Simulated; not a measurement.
# Si4Rh2W4, RPBE: a self-consistent calculation at fixed positions

Program: an electronic-structure code (development build), plane waves with its own PAW datasets. The cell is a known structure type with other elements put in, at an estimated volume. It was generated, and needn't be a real material.

## Input

Lengths are in Å, energies in eV and positions fractional. Keys for the starting density, mixing and convergence are left out.

```yaml
crystal:
  lattice:
    - [6.28057806, 0.0, 0.0]
    - [0.0, 6.28057806, 0.0]
    - [0.0, 0.0, 3.49019155]
  atoms:
    - { symbol: Si, position: [0.394, 0.894, 0.0] }
    - { symbol: Si, position: [0.106, 0.394, 0.0] }
    - { symbol: Si, position: [0.606, 0.106, 0.0] }
    - { symbol: Si, position: [0.894, 0.606, 0.0] }
    - { symbol: Rh, position: [0.0, 0.0, 0.0] }
    - { symbol: Rh, position: [0.5, 0.5, 0.0] }
    - { symbol: W, position: [0.183, 0.683, 0.5] }
    - { symbol: W, position: [0.317, 0.183, 0.5] }
    - { symbol: W, position: [0.817, 0.317, 0.5] }
    - { symbol: W, position: [0.683, 0.817, 0.5] }
kpoints:
  mp_grid: { grid: [3, 3, 5], shift: [0.5, 0.5, 0.0] }
magnetization:
  spin_polarized: false
scf:
  occupations: { method: fermi_dirac }
  lower_state_search: "off"
hamiltonian:
  pseudopotentials: { kind: paw }
  xc: rpbe
basis:
  ecutwfc: 420
```

## Result

- Free energy: -56963.9119 eV per cell, -5696.3912 eV per atom (its zero depends on the PAW datasets)
- Energy extrapolated to zero smearing: -56963.7964 eV per cell
- Valence electrons: 106
- k-points at the start of the run: 9
- Spin: not polarised

Electrons near each atom are the smooth valence density's integral over a sphere (radii in Å: Si 1.40, Rh 1.40, W 1.40). The spheres may overlap, only waves up to 11 Å⁻¹ are summed, and the values aren't ionic charges.

| Atom | Electrons |
|---|---|
| Si 1 | 4.63 |
| Si 2 | 4.63 |
| Si 3 | 4.63 |
| Si 4 | 4.63 |
| Rh 5 | 16.52 |
| Rh 6 | 16.52 |
| W 7 | 12.58 |
| W 8 | 12.58 |
| W 9 | 12.58 |
| W 10 | 12.58 |

Long-wave Fourier components of the smooth valence density, as its integral over the cell times exp(-iG·r), in electrons:

| h k l | d, Å | Re | Im |
|---|---|---|---|
| 1 1 0 | 4.441 | 14.8 | 0.00 |
| 1 -1 0 | 4.441 | 14.8 | 0.00 |
| 0 0 1 | 3.490 | -3.97 | 0.00 |
| 0 2 0 | 3.140 | 3.14 | 0.00 |
| 2 0 0 | 3.140 | 3.14 | 0.00 |
| 1 2 0 | 2.809 | -16.3 | 0.00 |
| 1 -2 0 | 2.809 | 16.3 | 0.00 |
| 2 1 0 | 2.809 | 16.3 | 0.00 |
| 2 -1 0 | 2.809 | -16.3 | 0.00 |
| 1 1 1 | 2.744 | 21.9 | 0.00 |
| 1 1 -1 | 2.744 | 21.9 | 0.00 |
| 1 -1 1 | 2.744 | 21.9 | 0.00 |
| 1 -1 -1 | 2.744 | 21.9 | 0.00 |
| 0 2 1 | 2.334 | 30.7 | 0.00 |

This state isn't known to be the ground state.
